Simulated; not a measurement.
# Yb2Zn2Sn2, BLYP: a self-consistent calculation at fixed positions

Program: an electronic-structure code (development build), plane waves with its own PAW datasets. The cell is strained, with displaced atoms. It was generated, and needn't be a real material.

## Input

Lengths are in Å, energies in eV and positions fractional. Keys for the starting density, mixing and convergence are left out.

```yaml
crystal:
  lattice:
    - [2.361716, 4.094788, 0.00264]
    - [-2.362039, 4.094974, 0.002607]
    - [5.4e-05, 0.004872, 7.599906]
  atoms:
    - { symbol: Yb, position: [0.972957, 0.057648, 0.273403] }
    - { symbol: Yb, position: [0.039001, 0.003321, 0.727809] }
    - { symbol: Zn, position: [0.335884, 0.31802, 0.043712] }
    - { symbol: Zn, position: [0.638764, 0.611123, 0.556709] }
    - { symbol: Sn, position: [0.333521, 0.298929, 0.50407] }
    - { symbol: Sn, position: [0.668215, 0.710794, 0.971206] }
kpoints:
  mp_grid: { grid: [5, 5, 3], shift: [0.0, 0.0, 0.5] }
magnetization:
  spin_polarized: false
scf:
  occupations: { method: fermi_dirac, width: 0.139 }
  lower_state_search: "off"
hamiltonian:
  pseudopotentials: { kind: paw }
  xc: blyp
basis:
  ecutwfc: 420
```

## Result

- Free energy: -46376.7310 eV per cell, -7729.4552 eV per atom (its zero depends on the PAW datasets)
- Energy extrapolated to zero smearing: -46376.5718 eV per cell
- Valence electrons: 100
- k-points at the start of the run: 38
- Spin: not polarised

Electrons near each atom are the smooth valence density's integral over a sphere (radii in Å: Yb 1.40, Zn 1.40, Sn 1.40). The spheres may overlap, only waves up to 11 Å⁻¹ are summed, and the values aren't ionic charges.

| Atom | Electrons |
|---|---|
| Yb 1 | 22.04 |
| Yb 2 | 22.10 |
| Zn 3 | 11.24 |
| Zn 4 | 11.38 |
| Sn 5 | 12.44 |
| Sn 6 | 12.37 |

Long-wave Fourier components of the smooth valence density, as its integral over the cell times exp(-iG·r), in electrons:

| h k l | d, Å | Re | Im |
|---|---|---|---|
| 0 0 1 | 7.600 | -6.28 | 3.52 |
| 1 1 0 | 4.095 | 17.3 | -9.92 |
| 0 1 0 | 4.092 | 19.8 | -9.65 |
| 1 0 0 | 4.092 | 15.8 | -2.29 |
| 0 0 2 | 3.800 | -1.35 | -7.95 |
| 1 1 1 | 3.607 | -2.86 | 3.60 |
| 0 1 1 | 3.604 | -13.3 | 4.65 |
| 1 0 1 | 3.604 | -2.45 | 0.19 |
| 1 1 -1 | 3.603 | -18.1 | 4.04 |
| 0 1 -1 | 3.602 | 10.3 | 6.12 |
| 1 0 -1 | 3.602 | -5.37 | 4.17 |
| 1 1 2 | 2.787 | -43.5 | 8.07 |
| 0 1 2 | 2.785 | -42.6 | 8.15 |
| 1 0 2 | 2.785 | -48.3 | 4.23 |

This state isn't known to be the ground state.
